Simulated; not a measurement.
# Cl6Rb2Pb, PBE: a self-consistent calculation at fixed positions

Program: an electronic-structure code (development build), plane waves with its own PAW datasets. The cell is a crystal's, with a point defect. It was generated, and needn't be a real material.

## Input

Lengths are in Å, energies in eV and positions fractional. Keys for the starting density, mixing and convergence are left out.

```yaml
crystal:
  lattice:
    - [-0.13121, 4.933884, 4.918277]
    - [4.843139, -0.091557, 4.878623]
    - [4.896384, 4.947475, -0.144802]
  atoms:
    - { symbol: Cl, position: [0.009873, 0.002438, 0.998524] }
    - { symbol: Rb, position: [0.272509, 0.244641, 0.232797] }
    - { symbol: Rb, position: [0.773863, 0.725369, 0.720683] }
    - { symbol: Cl, position: [0.762281, 0.251968, 0.249925] }
    - { symbol: Cl, position: [0.252403, 0.795346, 0.213737] }
    - { symbol: Pb, position: [0.238901, 0.770755, 0.756934] }
    - { symbol: Cl, position: [0.75103, 0.234579, 0.729464] }
    - { symbol: Cl, position: [0.263071, 0.245271, 0.736678] }
    - { symbol: Cl, position: [0.756594, 0.716665, 0.266546] }
kpoints:
  mp_grid: { grid: [3, 3, 3], shift: [0.5, 0.5, 0.5] }
magnetization:
  spin_polarized: false
scf:
  occupations: { method: fermi_dirac }
  lower_state_search: "off"
hamiltonian:
  pseudopotentials: { kind: paw }
  xc: pbe
basis:
  ecutwfc: 420
```

## Result

- Free energy: -24922.4693 eV per cell, -2769.1633 eV per atom (its zero depends on the PAW datasets)
- Energy extrapolated to zero smearing: -24922.3742 eV per cell
- Valence electrons: 74
- k-points at the start of the run: 14
- Spin: not polarised

Electrons near each atom are the smooth valence density's integral over a sphere (radii in Å: Cl 1.28, Rb 1.40, Pb 1.40). The spheres may overlap, only waves up to 11 Å⁻¹ are summed, and the values aren't ionic charges.

| Atom | Electrons |
|---|---|
| Cl 1 | 6.31 |
| Rb 2 | 7.46 |
| Rb 3 | 7.46 |
| Cl 4 | 6.18 |
| Cl 5 | 6.15 |
| Pb 6 | 11.94 |
| Cl 7 | 6.10 |
| Cl 8 | 6.16 |
| Cl 9 | 6.13 |

Long-wave Fourier components of the smooth valence density, as the integral over the cell of the density times exp(-iG·r), in electrons:

| h k l | d, Å | Re | Im |
|---|---|---|---|
| 0 0 1 | 5.812 | 5.07 | 5.38 |
| 1 0 0 | 5.792 | 6.65 | -5.52 |
| 0 1 0 | 5.729 | 7.34 | 4.62 |
| 1 1 1 | 5.590 | 5.61 | 4.86 |
| 1 0 1 | 4.985 | 8.81 | -3.02 |
| 1 1 0 | 4.967 | 8.28 | -2.62 |
| 0 1 1 | 4.932 | -1.13 | 0.97 |
| 1 0 -1 | 3.567 | 0.59 | -5.01 |
| 0 1 -1 | 3.557 | 10.7 | -0.32 |
| 1 -1 0 | 3.535 | 1.10 | -6.22 |
| 2 1 1 | 3.481 | 9.81 | -2.36 |
| 1 1 2 | 3.478 | 1.18 | 1.99 |
| 1 2 1 | 3.436 | 0.61 | 2.39 |
| 1 1 -1 | 3.039 | 6.53 | -4.77 |

This state isn't known to be the ground state.
